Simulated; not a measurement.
# Na2Be2S2, a composed functional: a self-consistent calculation at fixed positions

Program: an electronic-structure code (development build), plane waves with its own PAW datasets. The cell is a known structure type with other elements put in, at an estimated volume. It was generated, and needn't be a real material.

## Input

Lengths are in Å, energies in eV and positions fractional. Keys for the starting density, mixing and convergence are left out.

```yaml
crystal:
  lattice:
    - [3.871062, 0.0, 0.0]
    - [-1.935531, 3.352441, 0.0]
    - [0.0, 0.0, 9.067609]
  atoms:
    - { symbol: Na, position: [0.0, 0.0, 0.0] }
    - { symbol: Na, position: [0.0, 0.0, 0.5] }
    - { symbol: Be, position: [0.3333, 0.6667, 0.75] }
    - { symbol: Be, position: [0.6666, 0.3333, 0.25] }
    - { symbol: S, position: [0.3333, 0.6667, 0.25] }
    - { symbol: S, position: [0.6666, 0.3333, 0.75] }
kpoints:
  mp_grid: { grid: [4, 4, 1], shift: [0, 0, 0] }
magnetization:
  spin_polarized: false
scf:
  occupations: { method: fermi_dirac }
hamiltonian:
  pseudopotentials: { kind: paw }
  xc: { preset: r2scan0, exx: 0.374 }
basis:
  ecutwfc: 500
```

## Result

The hybrid ran on the mesh above. Its free energy and density were then corrected to a 5×5×2 mesh, by adding the change that an r2SCAN run showed between the two meshes.

- Free energy: -4975.6925 eV per cell, -829.2821 eV per atom (its zero depends on the PAW datasets)
- Valence electrons: 34
- k-points at the start of the run: 7
- Spin: not polarised

Electrons near each atom are the smooth valence density's integral over a sphere (radii in Å: Na 1.40, Be 1.31, S 1.32). The spheres may overlap, only waves up to 11 Å⁻¹ are summed, and the values aren't ionic charges.

| Atom | Electrons |
|---|---|
| Na 1 | 8.24 |
| Na 2 | 8.24 |
| Be 3 | 1.71 |
| Be 4 | 1.71 |
| S 5 | 5.33 |
| S 6 | 5.33 |

Long-wave Fourier components of the smooth valence density, as its integral over the cell times exp(-iG·r), in electrons:

| h k l | d, Å | Re | Im |
|---|---|---|---|
| 0 0 2 | 4.534 | 4.90 | 0.00 |
| 0 1 0 | 3.352 | 10.0 | 0.00 |
| 1 0 0 | 3.352 | 9.98 | 0.00 |
| 1 -1 0 | 3.352 | 9.98 | 0.00 |
| 0 1 1 | 3.144 | 3.97 | 0.00 |
| 0 1 -1 | 3.144 | -3.97 | 0.00 |
| 1 0 1 | 3.144 | -3.98 | 0.00 |
| 1 0 -1 | 3.144 | 3.98 | 0.00 |
| 1 -1 1 | 3.144 | 3.98 | 0.00 |
| 1 -1 -1 | 3.144 | -3.98 | 0.00 |
| 0 1 2 | 2.696 | 15.2 | 0.00 |
| 0 1 -2 | 2.696 | 15.2 | 0.00 |
| 1 0 2 | 2.696 | 15.1 | 0.00 |
| 1 0 -2 | 2.696 | 15.1 | 0.00 |

This state isn't known to be the ground state.
